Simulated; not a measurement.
# CZr, a composed functional: a self-consistent calculation at fixed positions

Program: an electronic-structure code (development build), plane waves with its own PAW datasets. The cell matches entry 1011322 of the Crystallography Open Database, at 0.953 times its volume per atom.

## Input

Lengths are in Å, energies in eV and positions fractional. Keys for the starting density, mixing and convergence are left out.

```yaml
crystal:
  lattice:
    - [0.0, 2.342281, 2.342281]
    - [2.342281, 0.0, 2.342281]
    - [2.342281, 2.342281, 0.0]
  atoms:
    - { symbol: C, position: [0.0, 0.0, 0.0] }
    - { symbol: Zr, position: [0.5, 0.5, 0.5] }
kpoints:
  mp_grid: { grid: [4, 4, 4], shift: [0, 0, 0] }
magnetization:
  spin_polarized: false
scf:
  occupations: { method: methfessel_paxton, width: 0.0196 }
hamiltonian:
  pseudopotentials: { kind: paw }
  xc:
    exchange: hjs_pbesol
    correlation: pbesol
    exx: { coeff: 0.26, omega: 0.175 }
basis:
  ecutwfc: 420
```

## Result

The hybrid ran on the mesh above. Its free energy and density were then corrected to a 7×7×7 mesh, by adding the change that a PBEsol run showed between the two meshes.

- Free energy: -4396.8844 eV per cell, -2198.4422 eV per atom (its zero depends on the PAW datasets)
- Valence electrons: 16
- k-points at the start of the run: 8
- Spin: not polarised

Electrons near each atom are the smooth valence density's integral over a sphere (radii in Å: C 1.06, Zr 1.40). The spheres may overlap, only waves up to 11 Å⁻¹ are summed, and the values aren't ionic charges.

| Atom | Electrons |
|---|---|
| C 1 | 3.84 |
| Zr 2 | 10.26 |

Long-wave Fourier components of the smooth valence density, as its integral over the cell times exp(-iG·r), in electrons:

| h k l | d, Å | Re | Im |
|---|---|---|---|
| 0 0 1 | 2.705 | -3.03 | 0.00 |
| 0 1 0 | 2.705 | -3.03 | 0.00 |
| 1 0 0 | 2.705 | -3.03 | 0.00 |
| 1 1 1 | 2.705 | -3.03 | 0.00 |
| 0 1 1 | 2.342 | 5.88 | 0.00 |
| 1 0 1 | 2.342 | 5.88 | 0.00 |
| 1 1 0 | 2.342 | 5.88 | 0.00 |
| 0 1 -1 | 1.656 | 2.60 | 0.00 |
| 1 0 -1 | 1.656 | 2.60 | 0.00 |
| 1 1 2 | 1.656 | 2.60 | 0.00 |
| 1 2 1 | 1.656 | 2.60 | 0.00 |
| 1 -1 0 | 1.656 | 2.60 | 0.00 |
| 2 1 1 | 1.656 | 2.60 | 0.00 |
| 0 1 2 | 1.412 | -0.85 | 0.00 |

This state isn't known to be the ground state.
